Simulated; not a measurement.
# As8Te9, a composed functional: a self-consistent calculation at fixed positions

Program: an electronic-structure code (development build), plane waves with its own PAW datasets. The system is an isolated atom, molecule or cluster in a periodic box.

## Input

Lengths are in Å, energies in eV and positions fractional. Keys for the starting density, mixing and convergence are left out.

```yaml
crystal:
  lattice:
    - [17.073319, 0.0, 0.0]
    - [0.0, 17.861242, 0.0]
    - [0.0, 0.0, 17.052231]
  atoms:
    - { symbol: As, position: [0.41296059, 0.650381761, 0.353696821] }
    - { symbol: As, position: [0.572782904, 0.726197787, 0.496131492] }
    - { symbol: Te, position: [0.453509014, 0.642989508, 0.518144182] }
    - { symbol: Te, position: [0.286438002, 0.558891714, 0.382428866] }
    - { symbol: As, position: [0.391230026, 0.446236988, 0.336904567] }
    - { symbol: Te, position: [0.517280314, 0.539544414, 0.312500298] }
    - { symbol: As, position: [0.546418536, 0.509733011, 0.468675385] }
    - { symbol: As, position: [0.713561998, 0.580813088, 0.615830861] }
    - { symbol: As, position: [0.478393292, 0.614756888, 0.713207763] }
    - { symbol: Te, position: [0.687867031, 0.616513832, 0.463719902] }
    - { symbol: Te, position: [0.589048819, 0.491735859, 0.641853724] }
    - { symbol: Te, position: [0.425893935, 0.417314002, 0.501328237] }
    - { symbol: As, position: [0.533151154, 0.303553313, 0.458322296] }
    - { symbol: Te, position: [0.486174305, 0.316895827, 0.286792237] }
    - { symbol: Te, position: [0.654183102, 0.395040294, 0.432697708] }
    - { symbol: As, position: [0.690902101, 0.364057671, 0.589863159] }
    - { symbol: Te, position: [0.564481608, 0.273802213, 0.614128756] }
kpoints:
  mp_grid: { grid: [1, 1, 1], shift: [0.0, 0.0, 0.0] }
magnetization:
  spin_polarized: false
scf:
  occupations: { method: fermi_dirac }
  lower_state_search: "off"
hamiltonian:
  pseudopotentials: { kind: paw }
  xc: { exchange: { b88: 0.31, rpw86: 0.69 }, correlation: pbe }
basis:
  ecutwfc: 420
```

## Result

- Free energy: -102246.6511 eV per cell, -6014.5089 eV per atom (its zero depends on the PAW datasets)
- Energy extrapolated to zero smearing: -102246.3285 eV per cell
- Valence electrons: 264
- k-points at the start of the run: 1
- Spin: not polarised

Electrons near each atom are the smooth valence density's integral over a sphere (radii in Å: As 1.40, Te 1.40). The spheres may overlap, only waves up to 11 Å⁻¹ are summed, and the values aren't ionic charges.

| Atom | Electrons |
|---|---|
| As 1 | 13.73 |
| As 2 | 13.77 |
| Te 3 | 14.00 |
| Te 4 | 14.01 |
| As 5 | 13.71 |
| Te 6 | 14.02 |
| As 7 | 13.83 |
| As 8 | 13.72 |
| As 9 | 13.51 |
| Te 10 | 13.98 |
| Te 11 | 13.95 |
| Te 12 | 13.99 |
| As 13 | 13.77 |
| Te 14 | 13.96 |
| Te 15 | 14.01 |
| As 16 | 13.70 |
| Te 17 | 14.02 |

Long-wave Fourier components of the smooth valence density, as its integral over the cell times exp(-iG·r), in electrons:

| h k l | d, Å | Re | Im |
|---|---|---|---|
| 0 1 0 | 17.861 | -180 | -1.31 |
| 1 0 0 | 17.073 | -196 | 38.3 |
| 0 0 1 | 17.052 | -190 | -25.1 |
| 1 1 0 | 12.342 | 140 | -14.1 |
| 1 -1 0 | 12.342 | 115 | -27.4 |
| 0 1 1 | 12.334 | 123 | 19.8 |
| 0 1 -1 | 12.334 | 132 | -21.9 |
| 1 0 1 | 12.065 | 98.5 | -16.5 |
| 1 0 -1 | 12.065 | 175 | -60.8 |
| 1 1 1 | 9.998 | -56.9 | 1.93 |
| 1 1 -1 | 9.998 | -133 | 34.8 |
| 1 -1 1 | 9.998 | -57.8 | 6.58 |
| 1 -1 -1 | 9.998 | -99.6 | 42.8 |
| 0 2 0 | 8.931 | 27.4 | -16.0 |

This state isn't known to be the ground state.
